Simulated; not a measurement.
# In4O6F, PBE: a self-consistent calculation at fixed positions

Program: an electronic-structure code (development build), plane waves with its own PAW datasets. The cell is a crystal's, with a point defect. It was generated, and needn't be a real material.

## Input

Lengths are in Å, energies in eV and positions fractional. Keys for the starting density, mixing and convergence are left out.

```yaml
crystal:
  lattice:
    - [2.838109, 4.843922, 0.041978]
    - [-2.753657, 4.795164, -0.00145]
    - [0.010131, -3.192403, 4.918624]
  atoms:
    - { symbol: In, position: [0.368501, 0.376508, 0.103133] }
    - { symbol: In, position: [0.129053, 0.177214, 0.447297] }
    - { symbol: In, position: [0.631342, 0.64741, 0.886258] }
    - { symbol: In, position: [0.87724, 0.847907, 0.588683] }
    - { symbol: O, position: [0.533267, 0.929178, 0.747797] }
    - { symbol: O, position: [0.269745, 0.547394, 0.763436] }
    - { symbol: O, position: [0.913146, 0.247079, 0.761699] }
    - { symbol: O, position: [0.469717, 0.021854, 0.267835] }
    - { symbol: O, position: [0.71816, 0.447198, 0.232863] }
    - { symbol: O, position: [0.058209, 0.774945, 0.248058] }
    - { symbol: F, position: [0.742916, 0.195476, 0.934279] }
kpoints:
  mp_grid: { grid: [4, 4, 4], shift: [0.0, 0.0, 0.0] }
magnetization:
  spin_polarized: false
scf:
  occupations: { method: cold, width: 0.1011 }
  lower_state_search: "off"
hamiltonian:
  pseudopotentials: { kind: paw }
  xc: pbe
basis:
  ecutwfc: 420
```

## Result

- Free energy: -26595.1280 eV per cell, -2417.7389 eV per atom (its zero depends on the PAW datasets)
- Energy extrapolated to zero smearing: -26595.1221 eV per cell
- Valence electrons: 95
- k-points at the start of the run: 36
- Spin: not polarised

Electrons near each atom are the smooth valence density's integral over a sphere (radii in Å: In 1.40, O 0.95, F 0.96). The spheres may overlap, only waves up to 11 Å⁻¹ are summed, and the values aren't ionic charges.

| Atom | Electrons |
|---|---|
| In 1 | 11.69 |
| In 2 | 11.52 |
| In 3 | 12.07 |
| In 4 | 11.62 |
| O 5 | 5.77 |
| O 6 | 5.69 |
| O 7 | 5.72 |
| O 8 | 5.60 |
| O 9 | 5.70 |
| O 10 | 5.64 |
| F 11 | 6.81 |

Long-wave Fourier components of the smooth valence density, as its integral over the cell times exp(-iG·r), in electrons:

| h k l | d, Å | Re | Im |
|---|---|---|---|
| 0 0 1 | 4.932 | 4.16 | 5.23 |
| 1 0 0 | 4.653 | -2.45 | 6.80 |
| 1 1 -1 | 4.571 | 5.67 | 1.43 |
| 0 1 0 | 4.553 | 0.24 | -4.29 |
| 1 1 0 | 4.053 | -1.14 | 1.82 |
| 0 1 -1 | 4.043 | -8.60 | -4.99 |
| 1 0 -1 | 4.037 | -7.68 | 5.52 |
| 1 0 1 | 2.971 | -27.2 | 6.41 |
| 1 1 -2 | 2.922 | -22.0 | -0.33 |
| 0 1 1 | 2.917 | -20.4 | -2.26 |
| 2 1 -1 | 2.807 | 18.0 | 2.31 |
| 1 -1 0 | 2.795 | 11.0 | 4.20 |
| 1 2 -1 | 2.765 | 14.8 | -9.43 |
| 1 1 1 | 2.531 | 9.59 | 3.36 |

This state isn't known to be the ground state.
